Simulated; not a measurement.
# Re2S4N3C4, a composed functional: a self-consistent calculation at fixed positions

Program: an electronic-structure code (development build), plane waves with its own PAW datasets. The cell is a crystal's, with a point defect. It was generated, and needn't be a real material.

## Input

Lengths are in Å, energies in eV and positions fractional. Keys for the starting density, mixing and convergence are left out.

```yaml
crystal:
  lattice:
    - [4.688783, 3.000506, -0.017858]
    - [4.729905, -3.061036, -0.168176]
    - [0.541174, -0.190789, -8.186682]
  atoms:
    - { symbol: Re, position: [0.903601, 0.094678, 0.749804] }
    - { symbol: Re, position: [0.099652, 0.887698, 0.240211] }
    - { symbol: S, position: [0.767129, 0.65066, 0.689069] }
    - { symbol: S, position: [0.34971, 0.230315, 0.840481] }
    - { symbol: S, position: [0.23321, 0.343786, 0.325543] }
    - { symbol: S, position: [0.635863, 0.772904, 0.169561] }
    - { symbol: "N", position: [0.290458, 0.827941, 0.548209] }
    - { symbol: "N", position: [0.71862, 0.197762, 0.452214] }
    - { symbol: "N", position: [0.830183, 0.28742, 0.065088] }
    - { symbol: C, position: [0.489881, 0.737298, 0.60298] }
    - { symbol: C, position: [0.249054, 0.514026, 0.890096] }
    - { symbol: C, position: [0.523948, 0.240479, 0.396447] }
    - { symbol: C, position: [0.746574, 0.4942, 0.105613] }
kpoints:
  mp_grid: { grid: [4, 4, 3], shift: [0.0, 0.5, 0.5] }
magnetization:
  spin_polarized: false
scf:
  occupations: { method: fermi_dirac, width: 0.1133 }
  lower_state_search: "off"
hamiltonian:
  pseudopotentials: { kind: paw }
  xc: { exchange: { rpw86: 0.82, pbe: 0.18 }, correlation: lda }
basis:
  ecutwfc: 420
```

## Result

- Free energy: -27958.4898 eV per cell, -2150.6531 eV per atom (its zero depends on the PAW datasets)
- Energy extrapolated to zero smearing: -27958.1730 eV per cell
- Valence electrons: 85
- k-points at the start of the run: 24
- Spin: not polarised

Electrons near each atom are the smooth valence density's integral over a sphere (radii in Å: Re 1.40, S 1.32, N 1.02, C 1.06). The spheres may overlap, only waves up to 11 Å⁻¹ are summed, and the values aren't ionic charges.

| Atom | Electrons |
|---|---|
| Re 1 | 12.95 |
| Re 2 | 12.97 |
| S 3 | 5.73 |
| S 4 | 5.76 |
| S 5 | 5.72 |
| S 6 | 5.79 |
| N 7 | 5.47 |
| N 8 | 5.44 |
| N 9 | 5.40 |
| C 10 | 5.21 |
| C 11 | 3.78 |
| C 12 | 5.17 |
| C 13 | 5.12 |

Long-wave Fourier components of the smooth valence density, as its integral over the cell times exp(-iG·r), in electrons:

| h k l | d, Å | Re | Im |
|---|---|---|---|
| 0 0 1 | 8.167 | -2.95 | -1.70 |
| 0 1 0 | 5.111 | 10.7 | -3.31 |
| 1 0 0 | 5.067 | 8.48 | 3.56 |
| 1 1 0 | 4.693 | 19.2 | -2.87 |
| 0 1 1 | 4.511 | 0.66 | -2.05 |
| 1 0 1 | 4.318 | -0.72 | 2.34 |
| 1 0 -1 | 4.293 | 12.3 | 2.94 |
| 1 1 1 | 4.228 | -2.75 | -3.07 |
| 0 1 -1 | 4.173 | -11.8 | -3.31 |
| 0 0 2 | 4.084 | -17.0 | -3.50 |
| 1 1 -1 | 3.927 | -4.30 | -0.61 |
| 0 1 2 | 3.334 | 3.60 | -4.50 |
| 1 1 2 | 3.219 | -23.2 | -5.85 |
| 1 0 2 | 3.189 | -3.96 | 0.04 |

This state isn't known to be the ground state.
